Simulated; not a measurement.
# SrVO3, HSE06: a self-consistent calculation at fixed positions

Program: an electronic-structure code (development build), plane waves with its own PAW datasets. The cell is a known structure type with other elements put in, at an estimated volume. It was generated, and needn't be a real material.

## Input

Lengths are in Å, energies in eV and positions fractional. Keys for the starting density, mixing and convergence are left out.

```yaml
crystal:
  lattice:
    - [3.831018, 0.0, 0.0]
    - [0.0, 3.831018, 0.0]
    - [0.0, 0.0, 3.831018]
  atoms:
    - { symbol: Sr, position: [0.0, 0.0, 0.0] }
    - { symbol: V, position: [0.5, 0.5, 0.5], spin: 2.0 }
    - { symbol: O, position: [0.5, 0.5, 0.0] }
    - { symbol: O, position: [0.0, 0.5, 0.5] }
    - { symbol: O, position: [0.5, 0.0, 0.5] }
kpoints:
  mp_grid: { grid: [5, 5, 5], shift: [0, 0, 0] }
magnetization:
  spin_polarized: true
scf:
  occupations: { method: fermi_dirac, width: 0.011 }
hamiltonian:
  pseudopotentials: { kind: paw }
  xc: hse06
basis:
  ecutwfc: 420
```

## Result

- Free energy: -8165.9889 eV per cell, -1633.1978 eV per atom (its zero depends on the PAW datasets)
- Energy extrapolated to zero smearing: -8165.9889 eV per cell
- Valence electrons: 41
- k-points at the start of the run: 10
- Spin: collinear
- Total spin moment of the cell: about 1.0 μB

Electrons near each atom are the smooth valence density's integral over a sphere (radii in Å: Sr 1.40, V 1.40, O 0.95). The spheres may overlap, only waves up to 11 Å⁻¹ are summed, and the values aren't ionic charges. The spin moments are the program's own, from other spheres that don't overlap.

| Atom | Electrons | Spin moment, μB |
|---|---|---|
| Sr 1 | 8.07 | 0.00 |
| V 2 | 13.46 | 0.79 |
| O 3 | 5.80 | 0.00 |
| O 4 | 5.80 | 0.00 |
| O 5 | 5.80 | 0.00 |

Long-wave Fourier components of the smooth valence density, as its integral over the cell times exp(-iG·r), in electrons:

| h k l | d, Å | Re | Im |
|---|---|---|---|
| 0 0 1 | 3.831 | -8.57 | 0.00 |
| 0 1 0 | 3.831 | -8.57 | 0.00 |
| 1 0 0 | 3.831 | -8.57 | 0.00 |
| 0 1 1 | 2.709 | 7.40 | 0.00 |
| 0 1 -1 | 2.709 | 7.29 | 0.00 |
| 1 0 1 | 2.709 | 7.29 | 0.00 |
| 1 0 -1 | 2.709 | 7.40 | 0.00 |
| 1 1 0 | 2.709 | 7.40 | 0.00 |
| 1 -1 0 | 2.709 | 7.29 | 0.00 |
| 1 1 1 | 2.212 | 7.04 | 0.00 |
| 1 1 -1 | 2.212 | 7.04 | 0.00 |
| 1 -1 1 | 2.212 | 7.14 | 0.00 |
| 1 -1 -1 | 2.212 | 7.04 | 0.00 |
| 0 0 2 | 1.915 | 15.9 | 0.00 |

This state isn't known to be the ground state. A hybrid can settle in a wrong state on a partly filled d or f shell, so these values are doubtful.
